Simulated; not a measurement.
# Mo10B4Ge2, PBE: a self-consistent calculation at fixed positions

Program: an electronic-structure code (development build), plane waves with its own PAW datasets. The cell is a slab in vacuum. It was generated, and needn't be a real material.

## Input

Lengths are in Å, energies in eV and positions fractional. Keys for the starting density, mixing and convergence are left out.

```yaml
crystal:
  lattice:
    - [6.200077, 0.0, 0.0]
    - [3.06606, -6.510661, 0.0]
    - [0.0, 0.0, 21.86901053]
  atoms:
    - { symbol: Mo, position: [0.728791, 0.883275, 0.47666062] }
    - { symbol: Mo, position: [0.180156, 0.978913, 0.51708821] }
    - { symbol: Mo, position: [0.467209, 0.737902, 0.38867785] }
    - { symbol: Mo, position: [0.755463, 0.136785, 0.60181172] }
    - { symbol: Mo, position: [0.534994, 0.558627, 0.52684947] }
    - { symbol: Mo, position: [0.039971, 0.618616, 0.57450752] }
    - { symbol: Mo, position: [0.946208, 0.391996, 0.44322015] }
    - { symbol: Mo, position: [0.503587, 0.324832, 0.40513486] }
    - { symbol: Mo, position: [0.001103, 0.019782, 0.39470072] }
    - { symbol: Mo, position: [0.382953, 0.242814, 0.52038202] }
    - { symbol: B, position: [0.771803, 0.227073, 0.49369363] }
    - { symbol: B, position: [0.310984, 0.092459, 0.43033105] }
    - { symbol: B, position: [0.952281, 0.328664, 0.55003153] }
    - { symbol: B, position: [0.422723, 0.419398, 0.61132215] }
    - { symbol: Ge, position: [0.1694, 0.652972, 0.45984238] }
    - { symbol: Ge, position: [0.568471, 0.874486, 0.5855402] }
kpoints:
  mp_grid: { grid: [3, 3, 1], shift: [0.5, 0.5, 0.0] }
magnetization:
  spin_polarized: false
scf:
  occupations: { method: fermi_dirac }
  lower_state_search: "off"
hamiltonian:
  pseudopotentials: { kind: paw }
  xc: pbe
efield:
  axis: 3
  dipole_correction: true
basis:
  ecutwfc: 420
```

## Result

- Free energy: -58760.8133 eV per cell, -3672.5508 eV per atom (its zero depends on the PAW datasets)
- Energy extrapolated to zero smearing: -58760.5046 eV per cell
- Valence electrons: 180
- k-points at the start of the run: 5
- Spin: not polarised

Electrons near each atom are the smooth valence density's integral over a sphere (radii in Å: Mo 1.40, B 1.15, Ge 1.40). The spheres may overlap, only waves up to 11 Å⁻¹ are summed, and the values aren't ionic charges.

| Atom | Electrons |
|---|---|
| Mo 1 | 12.56 |
| Mo 2 | 12.66 |
| Mo 3 | 12.37 |
| Mo 4 | 12.50 |
| Mo 5 | 12.66 |
| Mo 6 | 12.42 |
| Mo 7 | 12.56 |
| Mo 8 | 12.43 |
| Mo 9 | 12.50 |
| Mo 10 | 12.79 |
| B 11 | 2.94 |
| B 12 | 2.78 |
| B 13 | 2.72 |
| B 14 | 2.63 |
| Ge 15 | 13.40 |
| Ge 16 | 13.13 |

Long-wave Fourier components of the smooth valence density, as its integral over the cell times exp(-iG·r), in electrons:

| h k l | d, Å | Re | Im |
|---|---|---|---|
| 0 0 1 | 21.869 | -160 | -6.83 |
| 0 0 2 | 10.934 | 109 | 9.43 |
| 0 0 3 | 7.290 | -48.0 | -6.44 |
| 0 1 0 | 6.511 | 6.09 | 5.21 |
| 0 1 1 | 6.240 | -3.66 | -2.84 |
| 0 1 -1 | 6.240 | -4.48 | -6.93 |
| 1 0 0 | 5.609 | -11.1 | 0.00 |
| 0 1 2 | 5.594 | -0.30 | -0.07 |
| 0 1 -2 | 5.594 | -1.27 | 8.11 |
| 1 1 0 | 5.587 | 10.8 | 9.23 |
| 0 0 4 | 5.467 | -1.25 | 0.01 |
| 1 0 1 | 5.433 | 0.85 | -0.29 |
| 1 0 -1 | 5.433 | 16.4 | 3.47 |
| 1 1 1 | 5.413 | -15.6 | -19.3 |

This state isn't known to be the ground state.
